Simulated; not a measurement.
# FeCo, revPBE: a self-consistent calculation at fixed positions

Program: an electronic-structure code (development build), plane waves with its own PAW datasets. The cell is a known structure type with other elements put in, at an estimated volume, with no exact symmetry. It was generated, and needn't be a real material.

## Input

Lengths are in Å, energies in eV and positions fractional. Keys for the starting density, mixing and convergence are left out.

```yaml
crystal:
  lattice:
    - [3.66402752, 1.92519967, 1.85407906]
    - [1.91275494, 3.69089528, 1.88778367]
    - [1.87586255, 1.88985854, 3.67838924]
  atoms:
    - { symbol: Fe, position: [0.982022359, 0.013327263, 0.001472417], spin: 3.27, spin_axis: [0.0, 0.0, 1.0] }
    - { symbol: Co, position: [0.505624613, 0.475568141, 0.506109222], spin: 2.45, spin_axis: [0.99953, 0.0, -0.03061] }
kpoints:
  mp_grid: { grid: [8, 8, 8], shift: [0.5, 0.0, 0.0] }
magnetization:
  noncollinear: true
  spin_orbit: false
scf:
  occupations: { method: cold, width: 0.2052 }
hamiltonian:
  pseudopotentials: { kind: paw }
  xc: revpbe
basis:
  ecutwfc: 420
```

## Result

The moments were held by a constraint that the input above leaves out: spin_locking {"lock_directions": true}.

- Free energy: -9613.1737 eV per cell, -4806.5868 eV per atom (its zero depends on the PAW datasets)
- Energy extrapolated to zero smearing: -9613.1757 eV per cell
- Valence electrons: 33
- k-points at the start of the run: 256
- Spin: spinor wavefunctions
- Total spin moment of the cell: about (1.6, 0.0, 2.4) μB

Electrons near each atom are the smooth valence density's integral over a sphere (radii in Å: Fe 1.40, Co 1.39). The spheres may overlap, only waves up to 11 Å⁻¹ are summed, and the values aren't ionic charges. The spin moments are the program's own, under a smooth weight round each atom that overlaps its neighbours', so an atom can show some of a neighbour's spin and they needn't add up to the total.

| Atom | Electrons | Spin moment (x, y, z), μB |
|---|---|---|
| Fe 1 | 15.87 | 0.00, 0.00, 2.39 |
| Co 2 | 16.82 | 1.59, 0.00, -0.04 |

Long-wave Fourier components of the smooth valence density, as its integral over the cell times exp(-iG·r), in electrons:

| h k l | d, Å | Re | Im |
|---|---|---|---|
| 1 1 1 | 4.306 | -1.06 | -0.89 |
| 0 0 1 | 2.187 | -1.16 | 0.31 |
| 2 2 2 | 2.153 | 19.0 | 1.97 |
| 1 0 0 | 2.144 | -1.23 | 1.36 |
| 0 1 0 | 2.140 | -1.09 | -2.29 |
| 1 1 0 | 2.108 | 18.6 | 1.43 |
| 0 1 1 | 2.068 | 18.3 | 0.32 |
| 1 0 1 | 2.041 | 18.1 | 0.17 |
| 1 1 2 | 1.823 | 16.3 | 0.44 |
| 1 2 1 | 1.812 | 16.0 | 1.53 |
| 2 1 1 | 1.799 | 16.0 | 1.38 |
| 2 2 1 | 1.693 | -0.98 | -1.26 |
| 1 2 2 | 1.671 | -1.00 | -2.05 |
| 2 1 2 | 1.645 | -1.18 | 0.77 |
